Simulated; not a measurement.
# Ba3Ga2Cl2O5, r2SCAN: a self-consistent calculation at fixed positions

Program: an electronic-structure code (development build), plane waves with its own PAW datasets. The cell is a known structure type with other elements put in, at an estimated volume. It was generated, and needn't be a real material.

## Input

Lengths are in Å, energies in eV and positions fractional. Keys for the starting density, mixing and convergence are left out.

```yaml
crystal:
  lattice:
    - [0.0, 4.122387, 0.0]
    - [4.122387, 0.0, 0.0]
    - [2.061193, 2.061193, -12.130478]
  atoms:
    - { symbol: Ba, position: [0.5, 0.5, 0.0] }
    - { symbol: Ba, position: [0.3386, 0.3386, 0.3228] }
    - { symbol: Ba, position: [0.6614, 0.6614, 0.6772] }
    - { symbol: Ga, position: [0.0822, 0.0822, 0.8356] }
    - { symbol: Ga, position: [0.9178, 0.9178, 0.1644] }
    - { symbol: Cl, position: [0.2053, 0.2053, 0.5894] }
    - { symbol: Cl, position: [0.7947, 0.7947, 0.4106] }
    - { symbol: O, position: [0.594, 0.094, 0.812] }
    - { symbol: O, position: [0.094, 0.594, 0.812] }
    - { symbol: O, position: [0.406, 0.906, 0.188] }
    - { symbol: O, position: [0.906, 0.406, 0.188] }
    - { symbol: O, position: [0.0, 0.0, 0.0] }
kpoints:
  mp_grid: { grid: [5, 5, 2], shift: [0.0, 0.0, 0.0] }
magnetization:
  spin_polarized: false
scf:
  occupations: { method: fermi_dirac }
  lower_state_search: "off"
hamiltonian:
  pseudopotentials: { kind: paw }
  xc: r2scan
basis:
  ecutwfc: 500
```

## Result

- Free energy: -30501.3667 eV per cell, -2541.7806 eV per atom (its zero depends on the PAW datasets)
- Energy extrapolated to zero smearing: -30501.3667 eV per cell
- Valence electrons: 100
- k-points at the start of the run: 18
- Spin: not polarised

Electrons near each atom are the smooth valence density's integral over a sphere (radii in Å: Ba 1.40, Ga 1.40, Cl 1.28, O 0.95). The spheres may overlap, only waves up to 11 Å⁻¹ are summed, and the values aren't ionic charges.

| Atom | Electrons |
|---|---|
| Ba 1 | 7.31 |
| Ba 2 | 7.43 |
| Ba 3 | 7.43 |
| Ga 4 | 12.16 |
| Ga 5 | 12.16 |
| Cl 6 | 6.30 |
| Cl 7 | 6.30 |
| O 8 | 5.67 |
| O 9 | 5.67 |
| O 10 | 5.67 |
| O 11 | 5.67 |
| O 12 | 5.69 |

Long-wave Fourier components of the smooth valence density, as the integral over the cell of the density times exp(-iG·r), in electrons:

| h k l | d, Å | Re | Im |
|---|---|---|---|
| 0 0 1 | 12.130 | 17.5 | 0.00 |
| 0 0 2 | 6.065 | -18.0 | 0.00 |
| 0 1 0 | 4.064 | 14.7 | 0.00 |
| 0 1 1 | 4.064 | 14.7 | 0.00 |
| 1 0 0 | 4.064 | 14.7 | 0.00 |
| 1 0 1 | 4.064 | 14.7 | 0.00 |
| 0 0 3 | 4.043 | -17.7 | 0.00 |
| 0 1 2 | 3.673 | 3.58 | 0.00 |
| 0 1 -1 | 3.673 | 3.58 | 0.00 |
| 1 0 2 | 3.673 | 3.58 | 0.00 |
| 1 0 -1 | 3.673 | 3.58 | 0.00 |
| 0 1 3 | 3.142 | -9.61 | 0.00 |
| 0 1 -2 | 3.142 | -9.61 | 0.00 |
| 1 0 3 | 3.142 | -9.61 | 0.00 |

This state isn't known to be the ground state.
